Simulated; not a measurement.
# V2Ga2Hf, HSE06: a self-consistent calculation at fixed positions

Program: an electronic-structure code (development build), plane waves with its own PAW datasets. The cell is a known structure type with other elements put in, at an estimated volume. It was generated, and needn't be a real material.

## Input

Lengths are in Å, energies in eV and positions fractional. Keys for the starting density, mixing and convergence are left out.

```yaml
crystal:
  lattice:
    - [0.0, 3.89461155, 0.0]
    - [3.89461155, 0.0, 0.0]
    - [1.94730577, 1.94730577, -5.02446614]
  atoms:
    - { symbol: V, position: [0.75, 0.25, 0.5], spin: 2.0 }
    - { symbol: V, position: [0.25, 0.75, 0.5], spin: 2.0 }
    - { symbol: Ga, position: [0.375, 0.375, 0.25] }
    - { symbol: Ga, position: [0.625, 0.625, 0.75] }
    - { symbol: Hf, position: [0.0, 0.0, 0.0] }
kpoints:
  mp_grid: { grid: [3, 3, 2], shift: [0, 0, 0] }
magnetization:
  spin_polarized: true
scf:
  occupations: { method: fermi_dirac, width: 0.0297 }
hamiltonian:
  pseudopotentials: { kind: paw }
  xc: hse06
basis:
  ecutwfc: 420
```

## Result

The hybrid ran on the mesh above. Its free energy and density were then corrected to a 5×5×4 mesh, by adding the change that a PBE run showed between the two meshes.

- Free energy: -29109.9766 eV per cell, -5821.9953 eV per atom (its zero depends on the PAW datasets)
- Valence electrons: 78
- k-points at the start of the run: 8
- Spin: collinear, with every site's spin moment under 0.01 μB

Electrons near each atom are the smooth valence density's integral over a sphere (radii in Å: V 1.40, Ga 1.40, Hf 1.40). The spheres may overlap, only waves up to 11 Å⁻¹ are summed, and the values aren't ionic charges.

| Atom | Electrons |
|---|---|
| V 1 | 12.64 |
| V 2 | 12.64 |
| Ga 3 | 12.90 |
| Ga 4 | 12.90 |
| Hf 5 | 23.76 |

Long-wave Fourier components of the smooth valence density, as its integral over the cell times exp(-iG·r), in electrons:

| h k l | d, Å | Re | Im |
|---|---|---|---|
| 0 0 1 | 5.024 | 0.14 | 0.00 |
| 0 1 0 | 3.631 | 5.16 | 0.00 |
| 0 1 1 | 3.631 | 5.17 | 0.00 |
| 1 0 0 | 3.631 | 5.16 | 0.00 |
| 1 0 1 | 3.631 | 5.17 | 0.00 |
| 1 1 1 | 2.754 | 18.1 | 0.00 |
| 1 -1 0 | 2.754 | 18.1 | 0.00 |
| 0 1 -1 | 2.540 | 27.0 | 0.00 |
| 1 0 -1 | 2.540 | 27.0 | 0.00 |
| 0 1 2 | 2.540 | 27.0 | 0.00 |
| 1 0 2 | 2.540 | 27.0 | 0.00 |
| 0 0 2 | 2.512 | 13.0 | 0.00 |
| 1 1 0 | 2.415 | 28.3 | 0.00 |
| 1 1 2 | 2.415 | 28.3 | 0.00 |

This state isn't known to be the ground state.
